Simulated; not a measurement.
# YBaPb2O5, r2SCAN: a self-consistent calculation at fixed positions

Program: an electronic-structure code (development build), plane waves with its own PAW datasets. The cell is a known structure type with other elements put in, at an estimated volume. It was generated, and needn't be a real material.

## Input

Lengths are in Å, energies in eV and positions fractional. Keys for the starting density, mixing and convergence are left out.

```yaml
crystal:
  lattice:
    - [4.276918, 0.0, 0.0]
    - [0.0, 4.255323, 0.0]
    - [0.0, 0.0, 8.226103]
  atoms:
    - { symbol: "Y", position: [0.0, 0.0, 0.5] }
    - { symbol: Ba, position: [0.0, 0.0, 0.0] }
    - { symbol: Pb, position: [0.5, 0.5, 0.26399] }
    - { symbol: Pb, position: [0.5, 0.5, 0.73601] }
    - { symbol: O, position: [0.5, 0.5, 0.0] }
    - { symbol: O, position: [0.5, 0.0, 0.3137] }
    - { symbol: O, position: [0.5, 0.0, 0.6863] }
    - { symbol: O, position: [0.0, 0.5, 0.3127] }
    - { symbol: O, position: [0.0, 0.5, 0.6873] }
kpoints:
  mp_grid: { grid: [4, 4, 3], shift: [0.0, 0.0, 0.0] }
magnetization:
  spin_polarized: false
scf:
  occupations: { method: fermi_dirac }
  lower_state_search: "off"
hamiltonian:
  pseudopotentials: { kind: paw }
  xc: r2scan
basis:
  ecutwfc: 500
```

## Result

- Free energy: -36512.2728 eV per cell, -4056.9192 eV per atom (its zero depends on the PAW datasets)
- Energy extrapolated to zero smearing: -36512.2489 eV per cell
- Valence electrons: 79
- k-points at the start of the run: 18
- Spin: not polarised

Electrons near each atom are the smooth valence density's integral over a sphere (radii in Å: Y 1.40, Ba 1.40, Pb 1.40, O 0.95). The spheres may overlap, only waves up to 11 Å⁻¹ are summed, and the values aren't ionic charges.

| Atom | Electrons |
|---|---|
| Y 1 | 8.56 |
| Ba 2 | 7.29 |
| Pb 3 | 12.36 |
| Pb 4 | 12.36 |
| O 5 | 5.67 |
| O 6 | 5.69 |
| O 7 | 5.69 |
| O 8 | 5.69 |
| O 9 | 5.69 |

Long-wave Fourier components of the smooth valence density, as its integral over the cell times exp(-iG·r), in electrons:

| h k l | d, Å | Re | Im |
|---|---|---|---|
| 0 0 1 | 8.226 | -6.71 | 0.00 |
| 1 0 0 | 4.277 | -12.7 | 0.00 |
| 0 1 0 | 4.255 | -12.6 | 0.00 |
| 0 0 2 | 4.113 | -16.4 | 0.00 |
| 1 0 1 | 3.795 | -5.13 | 0.00 |
| 1 0 -1 | 3.795 | -5.13 | 0.00 |
| 0 1 1 | 3.780 | -5.25 | 0.00 |
| 0 1 -1 | 3.780 | -5.25 | 0.00 |
| 1 1 0 | 3.017 | 9.95 | 0.00 |
| 1 -1 0 | 3.017 | 9.95 | 0.00 |
| 1 0 2 | 2.965 | 18.4 | 0.00 |
| 1 0 -2 | 2.965 | 18.4 | 0.00 |
| 0 1 2 | 2.957 | 18.5 | 0.00 |
| 0 1 -2 | 2.957 | 18.5 | 0.00 |

This state isn't known to be the ground state.
